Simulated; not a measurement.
# GdSe, a composed functional: a self-consistent calculation at fixed positions

Program: an electronic-structure code (development build), plane waves with its own PAW datasets. The cell is strained, with displaced atoms. It was generated, and needn't be a real material.

## Input

Lengths are in Å, energies in eV and positions fractional. Keys for the starting density, mixing and convergence are left out.

```yaml
crystal:
  lattice:
    - [0.006006, 2.854925, 2.848924]
    - [2.849657, 0.006095, 2.848836]
    - [2.854874, 2.860053, 0.000878]
  atoms:
    - { symbol: Gd, position: [0.005177, 0.975133, 0.924372], spin: 7.0 }
    - { symbol: Se, position: [0.507426, 0.503196, 0.450873] }
kpoints:
  mp_grid: { grid: [3, 3, 3], shift: [0, 0, 0] }
magnetization:
  spin_polarized: true
scf:
  occupations: { method: fermi_dirac }
hamiltonian:
  pseudopotentials: { kind: paw }
  xc:
    exchange: pbe
    correlation: pbe
    exx: [{ coeff: 0.19, omega: 0.411 }, { coeff: 0.08 }]
basis:
  ecutwfc: 420
```

## Result

The hybrid ran on the mesh above. Its free energy and density were then corrected to a 6×6×6 mesh, by adding the change that a PBE run showed between the two meshes.

- Free energy: -14807.3316 eV per cell, -7403.6658 eV per atom (its zero depends on the PAW datasets)
- Valence electrons: 34
- k-points at the start of the run: 14
- Spin: collinear
- Total spin moment of the cell: about 7.7 μB

Electrons near each atom are the smooth valence density's integral over a sphere (radii in Å: Gd 1.40, Se 1.40). The spheres may overlap, only waves up to 11 Å⁻¹ are summed, and the values aren't ionic charges. The spin moments are the program's own, from other spheres that don't overlap.

| Atom | Electrons | Spin moment, μB |
|---|---|---|
| Gd 1 | 15.77 | 7.13 |
| Se 2 | 15.33 | -0.01 |

Long-wave Fourier components of the smooth valence density, as its integral over the cell times exp(-iG·r), in electrons:

| h k l | d, Å | Re | Im |
|---|---|---|---|
| 1 1 1 | 3.297 | -2.00 | 3.56 |
| 0 0 1 | 3.295 | -1.08 | 1.61 |
| 1 0 0 | 3.288 | -0.39 | 0.18 |
| 0 1 0 | 3.287 | -0.52 | 1.98 |
| 1 0 1 | 2.854 | 19.1 | 6.98 |
| 0 1 1 | 2.849 | 18.1 | 8.84 |
| 1 1 0 | 2.848 | 20.3 | 0.52 |
| 1 1 2 | 2.021 | 9.84 | 9.87 |
| 2 1 1 | 2.017 | 13.2 | 5.02 |
| 0 1 -1 | 2.016 | 13.6 | -4.58 |
| 1 2 1 | 2.015 | 12.4 | 6.19 |
| 1 0 -1 | 2.014 | 13.1 | -5.89 |
| 1 -1 0 | 2.013 | 14.2 | -1.42 |
| 2 1 2 | 1.723 | -3.26 | 1.12 |

This state isn't known to be the ground state.
